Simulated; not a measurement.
# AlP, a composed functional: a self-consistent calculation at fixed positions

Program: an electronic-structure code (development build), plane waves with its own PAW datasets. The cell is a known structure type with other elements put in, at an estimated volume. It was generated, and needn't be a real material.

## Input

Lengths are in Å, energies in eV and positions fractional. Keys for the starting density, mixing and convergence are left out.

```yaml
crystal:
  lattice:
    - [0.0, 2.743851, 2.743851]
    - [2.743851, 0.0, 2.743851]
    - [2.743851, 2.743851, 0.0]
  atoms:
    - { symbol: Al, position: [0.0, 0.0, 0.0] }
    - { symbol: P, position: [0.25, 0.25, 0.25] }
kpoints:
  mp_grid: { grid: [6, 6, 6], shift: [0.0, 0.0, 0.0] }
magnetization:
  spin_polarized: false
scf:
  occupations: { method: fermi_dirac }
  lower_state_search: "off"
hamiltonian:
  pseudopotentials: { kind: paw }
  xc:
    exchange: { pbe: { weight: 1.0, kappa: 1.022, mu: 0.2081 } }
    correlation: pbesol
basis:
  ecutwfc: 420
```

## Result

- Free energy: -1297.6825 eV per cell, -648.8412 eV per atom (its zero depends on the PAW datasets)
- Energy extrapolated to zero smearing: -1297.6824 eV per cell
- Valence electrons: 8
- k-points at the start of the run: 16
- Spin: not polarised

Electrons near each atom are the smooth valence density's integral over a sphere (radii in Å: Al 1.40, P 1.39). The spheres may overlap, only waves up to 11 Å⁻¹ are summed, and the values aren't ionic charges.

| Atom | Electrons |
|---|---|
| Al 1 | 2.30 |
| P 2 | 4.77 |

Long-wave Fourier components of the smooth valence density, as its integral over the cell times exp(-iG·r), in electrons:

| h k l | d, Å | Re | Im |
|---|---|---|---|
| 0 0 1 | 3.168 | 0.60 | -2.11 |
| 0 1 0 | 3.168 | 0.60 | -2.11 |
| 1 0 0 | 3.168 | 0.60 | -2.11 |
| 1 1 1 | 3.168 | 0.60 | 2.11 |
| 0 1 1 | 2.744 | -1.16 | 0.00 |
| 1 0 1 | 2.744 | -1.16 | 0.00 |
| 1 1 0 | 2.744 | -1.16 | 0.00 |
| 0 1 -1 | 1.940 | 0.10 | 0.00 |
| 1 0 -1 | 1.940 | 0.10 | 0.00 |
| 1 1 2 | 1.940 | 0.10 | 0.00 |
| 1 2 1 | 1.940 | 0.10 | 0.00 |
| 1 -1 0 | 1.940 | 0.10 | 0.00 |
| 2 1 1 | 1.940 | 0.10 | 0.00 |
| 0 1 2 | 1.655 | -0.20 | -0.16 |

This state isn't known to be the ground state.
